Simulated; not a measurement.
# HgW4Cd, r2SCAN: a self-consistent calculation at fixed positions

Program: an electronic-structure code (development build), plane waves with its own PAW datasets. The cell is a known structure type with other elements put in, at an estimated volume. It was generated, and needn't be a real material.

## Input

Lengths are in Å, energies in eV and positions fractional. Keys for the starting density, mixing and convergence are left out.

```yaml
crystal:
  lattice:
    - [0.0, 0.0, 4.10747033]
    - [5.44500734, -5.44500734, 2.05373566]
    - [5.44500734, 5.44500734, -2.05373566]
  atoms:
    - { symbol: Hg, position: [0.0, 0.0, 0.0] }
    - { symbol: W, position: [0.424, 0.014, 0.282] }
    - { symbol: W, position: [0.562, 0.282, 0.986] }
    - { symbol: W, position: [0.156, 0.986, 0.718] }
    - { symbol: W, position: [0.858, 0.718, 0.014] }
    - { symbol: Cd, position: [0.75, 0.5, 0.5] }
kpoints:
  mp_grid: { grid: [5, 3, 3], shift: [0.0, 0.5, 0.5] }
magnetization:
  spin_polarized: false
scf:
  occupations: { method: fermi_dirac }
  lower_state_search: "off"
hamiltonian:
  pseudopotentials: { kind: paw }
  xc: r2scan
basis:
  ecutwfc: 500
```

## Result

- Free energy: -63655.9151 eV per cell, -10609.3192 eV per atom (its zero depends on the PAW datasets)
- Energy extrapolated to zero smearing: -63655.7101 eV per cell
- Valence electrons: 96
- k-points at the start of the run: 23
- Spin: not polarised

Electrons near each atom are the smooth valence density's integral over a sphere (radii in Å: Hg 1.40, W 1.40, Cd 1.40). The spheres may overlap, only waves up to 11 Å⁻¹ are summed, and the values aren't ionic charges.

| Atom | Electrons |
|---|---|
| Hg 1 | 19.20 |
| W 2 | 11.82 |
| W 3 | 11.82 |
| W 4 | 11.82 |
| W 5 | 11.82 |
| Cd 6 | 18.48 |

Long-wave Fourier components of the smooth valence density, as its integral over the cell times exp(-iG·r), in electrons:

| h k l | d, Å | Re | Im |
|---|---|---|---|
| 0 0 1 | 7.700 | 19.7 | 0.00 |
| 0 1 0 | 7.700 | 19.7 | 0.00 |
| 0 1 1 | 5.445 | 25.6 | 0.00 |
| 0 1 -1 | 5.445 | 25.6 | 0.00 |
| 0 0 2 | 3.850 | 31.3 | 0.00 |
| 0 2 0 | 3.850 | 31.3 | 0.00 |
| 1 0 0 | 3.843 | 8.98 | 14.3 |
| 1 0 -1 | 3.843 | 8.98 | -14.3 |
| 1 1 0 | 3.843 | 8.98 | -14.3 |
| 1 1 -1 | 3.843 | 8.98 | 14.3 |
| 0 1 2 | 3.444 | -16.0 | 0.00 |
| 0 2 1 | 3.444 | -22.6 | 0.00 |
| 0 1 -2 | 3.444 | -22.6 | 0.00 |
| 0 2 -1 | 3.444 | -16.0 | 0.00 |

This state isn't known to be the ground state.
